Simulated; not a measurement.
# Er2Sb2O8, a composed functional: a self-consistent calculation at fixed positions

Program: an electronic-structure code (development build), plane waves with its own PAW datasets. The cell is a known structure type with other elements put in, at an estimated volume. It was generated, and needn't be a real material.

## Input

Lengths are in Å, energies in eV and positions fractional. Keys for the starting density, mixing and convergence are left out.

```yaml
crystal:
  lattice:
    - [-3.56872, 3.56872, 3.123854]
    - [3.56872, -3.56872, 3.123854]
    - [3.56872, 3.56872, -3.123854]
  atoms:
    - { symbol: Er, position: [0.875, 0.125, 0.75] }
    - { symbol: Er, position: [0.125, 0.875, 0.25] }
    - { symbol: Sb, position: [0.625, 0.375, 0.25] }
    - { symbol: Sb, position: [0.375, 0.625, 0.75] }
    - { symbol: O, position: [0.2903, 0.216, 0.0743] }
    - { symbol: O, position: [0.216, 0.6417, 0.9257] }
    - { symbol: O, position: [0.6417, 0.216, 0.4257] }
    - { symbol: O, position: [0.216, 0.2903, 0.5743] }
    - { symbol: O, position: [0.7097, 0.784, 0.9257] }
    - { symbol: O, position: [0.784, 0.7097, 0.4257] }
    - { symbol: O, position: [0.3583, 0.784, 0.5743] }
    - { symbol: O, position: [0.784, 0.3583, 0.0743] }
kpoints:
  mp_grid: { grid: [4, 4, 4], shift: [0.0, 0.0, 0.0] }
magnetization:
  spin_polarized: false
scf:
  occupations: { method: cold, width: 0.0697 }
  lower_state_search: "off"
hamiltonian:
  pseudopotentials: { kind: paw }
  xc: { exchange: slater, correlation: lyp }
basis:
  ecutwfc: 420
```

## Result

- Free energy: -40466.4745 eV per cell, -3372.2062 eV per atom (its zero depends on the PAW datasets)
- Energy extrapolated to zero smearing: -40466.4815 eV per cell
- Valence electrons: 122
- k-points at the start of the run: 13
- Spin: not polarised

Electrons near each atom are the smooth valence density's integral over a sphere (radii in Å: Er 1.40, Sb 1.40, O 0.95). The spheres may overlap, only waves up to 11 Å⁻¹ are summed, and the values aren't ionic charges.

| Atom | Electrons |
|---|---|
| Er 1 | 19.87 |
| Er 2 | 19.87 |
| Sb 3 | 17.84 |
| Sb 4 | 17.84 |
| O 5 | 6.00 |
| O 6 | 6.00 |
| O 7 | 6.00 |
| O 8 | 6.00 |
| O 9 | 6.00 |
| O 10 | 6.00 |
| O 11 | 6.00 |
| O 12 | 6.00 |

Long-wave Fourier components of the smooth valence density, as its integral over the cell times exp(-iG·r), in electrons:

| h k l | d, Å | Re | Im |
|---|---|---|---|
| 0 1 0 | 4.701 | 4.21 | 0.00 |
| 0 1 -1 | 4.701 | -4.21 | 0.00 |
| 1 0 0 | 4.701 | 4.21 | 0.00 |
| 1 0 -1 | 4.701 | 4.21 | 0.00 |
| 1 -1 -1 | 3.569 | 59.5 | 0.00 |
| 1 -1 1 | 3.569 | -59.5 | 0.00 |
| 0 1 1 | 2.842 | -2.12 | 0.00 |
| 1 -2 0 | 2.842 | 2.12 | 0.00 |
| 1 -2 1 | 2.842 | 2.12 | 0.00 |
| 2 -1 -1 | 2.842 | -2.12 | 0.00 |
| 0 1 -2 | 2.842 | 2.12 | 0.00 |
| 1 0 1 | 2.842 | 2.12 | 0.00 |
| 1 0 -2 | 2.842 | 2.12 | 0.00 |
| 2 -1 0 | 2.842 | 2.12 | 0.00 |

This state isn't known to be the ground state.
